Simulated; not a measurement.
# Nd4As4, PBE: a self-consistent calculation at fixed positions

Program: an electronic-structure code (development build), plane waves with its own PAW datasets. The cell is strained, with displaced atoms. It was generated, and needn't be a real material.

## Input

Lengths are in Å, energies in eV and positions fractional. Keys for the starting density, mixing and convergence are left out.

```yaml
crystal:
  lattice:
    - [-6.301524, 2.928639, 3.239437]
    - [2.810038, -2.992873, 5.86166]
    - [3.188059, 3.125787, -0.122553]
  atoms:
    - { symbol: Nd, position: [0.000898, 0.021658, 0.971113] }
    - { symbol: Nd, position: [0.023564, 0.518631, 0.491167] }
    - { symbol: Nd, position: [0.507126, 0.754416, 0.239329] }
    - { symbol: Nd, position: [0.547319, 0.287401, 0.752241] }
    - { symbol: As, position: [0.24123, 0.3655, 0.074432] }
    - { symbol: As, position: [0.243481, 0.888265, 0.629963] }
    - { symbol: As, position: [0.764668, 0.144626, 0.361007] }
    - { symbol: As, position: [0.74965, 0.653207, 0.912357] }
kpoints:
  mp_grid: { grid: [3, 3, 4], shift: [0.0, 0.0, 0.0] }
magnetization:
  spin_polarized: false
scf:
  occupations: { method: fermi_dirac }
  lower_state_search: "off"
hamiltonian:
  pseudopotentials: { kind: paw }
  xc: pbe
basis:
  ecutwfc: 420
```

## Result

- Free energy: -48752.6794 eV per cell, -6094.0849 eV per atom (its zero depends on the PAW datasets)
- Energy extrapolated to zero smearing: -48751.3979 eV per cell
- Valence electrons: 116
- k-points at the start of the run: 19
- Spin: not polarised

Electrons near each atom are the smooth valence density's integral over a sphere (radii in Å: Nd 1.40, As 1.40). The spheres may overlap, only waves up to 11 Å⁻¹ are summed, and the values aren't ionic charges.

| Atom | Electrons |
|---|---|
| Nd 1 | 11.50 |
| Nd 2 | 11.47 |
| Nd 3 | 11.45 |
| Nd 4 | 11.47 |
| As 5 | 14.12 |
| As 6 | 14.07 |
| As 7 | 14.14 |
| As 8 | 14.18 |

Long-wave Fourier components of the smooth valence density, as its integral over the cell times exp(-iG·r), in electrons:

| h k l | d, Å | Re | Im |
|---|---|---|---|
| 1 0 0 | 7.145 | 3.02 | 2.16 |
| 0 1 0 | 7.063 | -0.47 | -0.88 |
| 1 -1 0 | 5.471 | 1.93 | 2.15 |
| 1 1 0 | 4.670 | 3.50 | -2.05 |
| 1 0 -1 | 4.316 | -5.30 | 0.73 |
| 0 0 1 | 4.199 | 5.73 | 1.60 |
| 0 1 -1 | 3.753 | -2.09 | -1.28 |
| 1 -1 -1 | 3.694 | 5.86 | 0.21 |
| 1 1 -1 | 3.671 | -14.4 | -5.19 |
| 2 0 0 | 3.573 | -14.8 | -7.76 |
| 0 2 0 | 3.532 | -5.74 | 0.83 |
| 0 1 1 | 3.481 | -12.0 | 0.28 |
| 2 -1 0 | 3.411 | -0.49 | 2.63 |
| 1 -2 0 | 3.384 | -12.9 | -3.04 |

This state isn't known to be the ground state.
